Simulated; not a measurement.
# K4Os2Cl12, r2SCAN: a self-consistent calculation at fixed positions

Program: an electronic-structure code (development build), plane waves with its own PAW datasets. The cell is a slab in vacuum. It was generated, and needn't be a real material.

## Input

Lengths are in Å, energies in eV and positions fractional. Keys for the starting density, mixing and convergence are left out.

```yaml
crystal:
  lattice:
    - [7.033078, 0.0, 0.0]
    - [3.490686, 6.099398, 0.0]
    - [0.0, 0.0, 19.818458]
  atoms:
    - { symbol: K, position: [0.298151, 0.291411, 0.037369] }
    - { symbol: K, position: [0.627152, 0.626036, 0.324907] }
    - { symbol: K, position: [0.963794, 0.964959, 0.181738] }
    - { symbol: K, position: [0.301126, 0.290992, 0.472222] }
    - { symbol: Os, position: [0.294598, 0.29146, 0.252518] }
    - { symbol: Os, position: [0.630356, 0.617292, 0.547404] }
    - { symbol: Cl, position: [0.279081, 0.800761, 0.032858] }
    - { symbol: Cl, position: [0.625583, 0.122543, 0.32538] }
    - { symbol: Cl, position: [0.455631, 0.45112, 0.180849] }
    - { symbol: Cl, position: [0.790567, 0.783226, 0.477334] }
    - { symbol: Cl, position: [0.962008, 0.46381, 0.184782] }
    - { symbol: Cl, position: [0.304024, 0.774423, 0.476398] }
    - { symbol: Cl, position: [0.803362, 0.794474, 0.033204] }
    - { symbol: Cl, position: [0.131603, 0.128136, 0.324211] }
    - { symbol: Cl, position: [0.802964, 0.28215, 0.03768] }
    - { symbol: Cl, position: [0.135107, 0.617686, 0.327634] }
    - { symbol: Cl, position: [0.462013, 0.967448, 0.183631] }
    - { symbol: Cl, position: [0.790926, 0.295063, 0.475043] }
kpoints:
  mp_grid: { grid: [3, 3, 1], shift: [0.5, 0.0, 0.0] }
magnetization:
  spin_polarized: false
scf:
  occupations: { method: fermi_dirac }
  lower_state_search: "off"
hamiltonian:
  pseudopotentials: { kind: paw }
  xc: r2scan
basis:
  ecutwfc: 500
```

## Result

- Free energy: -41982.6279 eV per cell, -2332.3682 eV per atom (its zero depends on the PAW datasets)
- Energy extrapolated to zero smearing: -41982.3210 eV per cell
- Valence electrons: 152
- k-points at the start of the run: 5
- Spin: not polarised

Electrons near each atom are the smooth valence density's integral over a sphere (radii in Å: K 1.40, Os 1.40, Cl 1.28). The spheres may overlap, only waves up to 11 Å⁻¹ are summed, and the values aren't ionic charges.

| Atom | Electrons |
|---|---|
| K 1 | 7.77 |
| K 2 | 7.78 |
| K 3 | 7.78 |
| K 4 | 7.77 |
| Os 5 | 14.49 |
| Os 6 | 14.43 |
| Cl 7 | 5.99 |
| Cl 8 | 6.19 |
| Cl 9 | 6.18 |
| Cl 10 | 6.16 |
| Cl 11 | 6.17 |
| Cl 12 | 6.16 |
| Cl 13 | 5.99 |
| Cl 14 | 6.20 |
| Cl 15 | 6.00 |
| Cl 16 | 6.19 |
| Cl 17 | 6.18 |
| Cl 18 | 6.16 |

Long-wave Fourier components of the smooth valence density, as the integral over the cell of the density times exp(-iG·r), in electrons:

| h k l | d, Å | Re | Im |
|---|---|---|---|
| 0 0 1 | 19.819 | -16.8 | -75.5 |
| 0 0 2 | 9.909 | 14.8 | -9.32 |
| 0 0 3 | 6.606 | -9.88 | 8.24 |
| 1 0 0 | 6.104 | -13.5 | -4.93 |
| 0 1 0 | 6.099 | -14.1 | -5.96 |
| 1 1 0 | 6.082 | -12.6 | -4.55 |
| 1 0 1 | 5.834 | -3.94 | -8.90 |
| 1 0 -1 | 5.834 | 27.6 | -11.0 |
| 0 1 1 | 5.830 | -3.69 | -8.88 |
| 0 1 -1 | 5.830 | 28.9 | -9.80 |
| 1 1 1 | 5.814 | 12.3 | 26.1 |
| 1 1 -1 | 5.814 | -9.93 | 2.76 |
| 1 0 2 | 5.197 | 0.56 | 19.2 |
| 1 0 -2 | 5.197 | -9.70 | 15.4 |

This state isn't known to be the ground state.
